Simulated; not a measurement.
# Ta6Tl2, PBE: a self-consistent calculation at fixed positions

Program: an electronic-structure code (development build), plane waves with its own PAW datasets. The cell is a known structure type with other elements put in, at an estimated volume. It was generated, and needn't be a real material.

## Input

Lengths are in Å, energies in eV and positions fractional. Keys for the starting density, mixing and convergence are left out.

```yaml
crystal:
  lattice:
    - [5.440306, 0.0, 0.0]
    - [0.0, 5.440306, 0.0]
    - [0.0, 0.0, 5.440306]
  atoms:
    - { symbol: Ta, position: [0.25, 0.0, 0.5] }
    - { symbol: Ta, position: [0.5, 0.75, 0.0] }
    - { symbol: Ta, position: [0.75, 0.0, 0.5] }
    - { symbol: Ta, position: [0.5, 0.25, 0.0] }
    - { symbol: Ta, position: [0.0, 0.5, 0.75] }
    - { symbol: Ta, position: [0.0, 0.5, 0.25] }
    - { symbol: Tl, position: [0.0, 0.0, 0.0] }
    - { symbol: Tl, position: [0.5, 0.5, 0.5] }
kpoints:
  mp_grid: { grid: [4, 4, 4], shift: [0.0, 0.0, 0.0] }
magnetization:
  spin_polarized: false
scf:
  occupations: { method: cold, width: 0.044 }
  lower_state_search: "off"
hamiltonian:
  pseudopotentials: { kind: paw }
  xc: pbe
basis:
  ecutwfc: 420
```

## Result

- Free energy: -82478.8276 eV per cell, -10309.8534 eV per atom (its zero depends on the PAW datasets)
- Energy extrapolated to zero smearing: -82478.8284 eV per cell
- Valence electrons: 104
- k-points at the start of the run: 10
- Spin: not polarised

Electrons near each atom are the smooth valence density's integral over a sphere (radii in Å: Ta 1.40, Tl 1.40). The spheres may overlap, only waves up to 11 Å⁻¹ are summed, and the values aren't ionic charges.

| Atom | Electrons |
|---|---|
| Ta 1 | 11.11 |
| Ta 2 | 11.11 |
| Ta 3 | 11.11 |
| Ta 4 | 11.11 |
| Ta 5 | 11.11 |
| Ta 6 | 11.11 |
| Tl 7 | 11.59 |
| Tl 8 | 11.59 |

Long-wave Fourier components of the smooth valence density, as its integral over the cell times exp(-iG·r), in electrons:

| h k l | d, Å | Re | Im |
|---|---|---|---|
| 0 1 1 | 3.847 | 0.51 | 0.00 |
| 0 1 -1 | 3.847 | 0.51 | 0.00 |
| 1 0 1 | 3.847 | 0.51 | 0.00 |
| 1 0 -1 | 3.847 | 0.51 | 0.00 |
| 1 1 0 | 3.847 | 0.51 | 0.00 |
| 1 -1 0 | 3.847 | 0.51 | 0.00 |
| 0 0 2 | 2.720 | 23.9 | 0.00 |
| 0 2 0 | 2.720 | 23.9 | 0.00 |
| 2 0 0 | 2.720 | 23.9 | 0.00 |
| 0 1 2 | 2.433 | 19.3 | 0.00 |
| 0 1 -2 | 2.433 | 19.3 | 0.00 |
| 0 2 1 | 2.433 | -19.3 | 0.00 |
| 0 2 -1 | 2.433 | -19.3 | 0.00 |
| 1 0 2 | 2.433 | -19.3 | 0.00 |

This state isn't known to be the ground state.
